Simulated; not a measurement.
# LiO2Dy, r2SCAN +U: a self-consistent calculation at fixed positions

Program: an electronic-structure code (development build), plane waves with its own PAW datasets. The cell is a known structure type with other elements put in, at an estimated volume. It was generated, and needn't be a real material.

## Input

Lengths are in Å, energies in eV and positions fractional. Keys for the starting density, mixing and convergence are left out.

```yaml
crystal:
  lattice:
    - [2.96249533, 0.0, 0.0]
    - [-1.48124717, 2.56559765, 0.0]
    - [-1.48124717, 0.85519922, 5.50502195]
  atoms:
    - { symbol: Li, position: [0.0, 0.0, 0.0] }
    - { symbol: O, position: [0.223, 0.777, 0.669] }
    - { symbol: O, position: [0.777, 0.223, 0.331] }
    - { symbol: Dy, position: [0.5, 0.5, 0.5] }
kpoints:
  mp_grid: { grid: [7, 7, 3], shift: [0.0, 0.0, 0.5] }
magnetization:
  spin_polarized: false
scf:
  occupations: { method: fermi_dirac }
hamiltonian:
  pseudopotentials: { kind: paw }
  xc: r2scan
  hubbard:
    projectors: all-electron-ortho-atomic
    sites: [{ species: Dy, l: f, u_eff: 4.1 }]
basis:
  ecutwfc: 500
```

## Result

- Free energy: -11954.4911 eV per cell, -2988.6228 eV per atom (its zero depends on the PAW datasets)
- Energy extrapolated to zero smearing: -11954.4394 eV per cell
- Valence electrons: 35
- k-points at the start of the run: 44
- Spin: not polarised

Electrons near each atom are the smooth valence density's integral over a sphere (radii in Å: Li 1.40, O 0.95, Dy 1.40). The spheres may overlap, only waves up to 11 Å⁻¹ are summed, and the values aren't ionic charges.

| Atom | Electrons |
|---|---|
| Li 1 | 2.51 |
| O 2 | 6.03 |
| O 3 | 6.03 |
| Dy 4 | 19.82 |

Eigenvalues of the Hubbard occupation matrices (for one spin):

- Dy 4 4f: 0.04 0.06 0.50 0.99 0.99 1.00 1.00

Long-wave Fourier components of the smooth valence density, as the integral over the cell of the density times exp(-iG·r), in electrons:

| h k l | d, Å | Re | Im |
|---|---|---|---|
| 0 0 1 | 5.505 | -20.1 | 0.00 |
| 0 0 2 | 2.752 | 9.01 | 0.00 |
| 1 -1 -1 | 2.535 | -8.03 | 0.00 |
| 0 1 0 | 2.535 | -8.01 | 0.00 |
| 1 0 0 | 2.535 | -8.01 | 0.00 |
| 0 1 1 | 2.450 | 4.96 | 0.00 |
| 1 0 -1 | 2.450 | 4.96 | 0.00 |
| 1 -1 0 | 2.450 | 5.02 | 0.00 |
| 0 1 -1 | 2.179 | 16.5 | 0.00 |
| 1 0 1 | 2.179 | 16.5 | 0.00 |
| 1 -1 -2 | 2.179 | 16.5 | 0.00 |
| 0 1 2 | 2.026 | -2.46 | 0.00 |
| 1 0 -2 | 2.026 | -2.46 | 0.00 |
| 1 -1 1 | 2.026 | -2.55 | 0.00 |

This state isn't known to be the ground state. Spin polarisation was switched off, and a magnetic state may lie much lower.
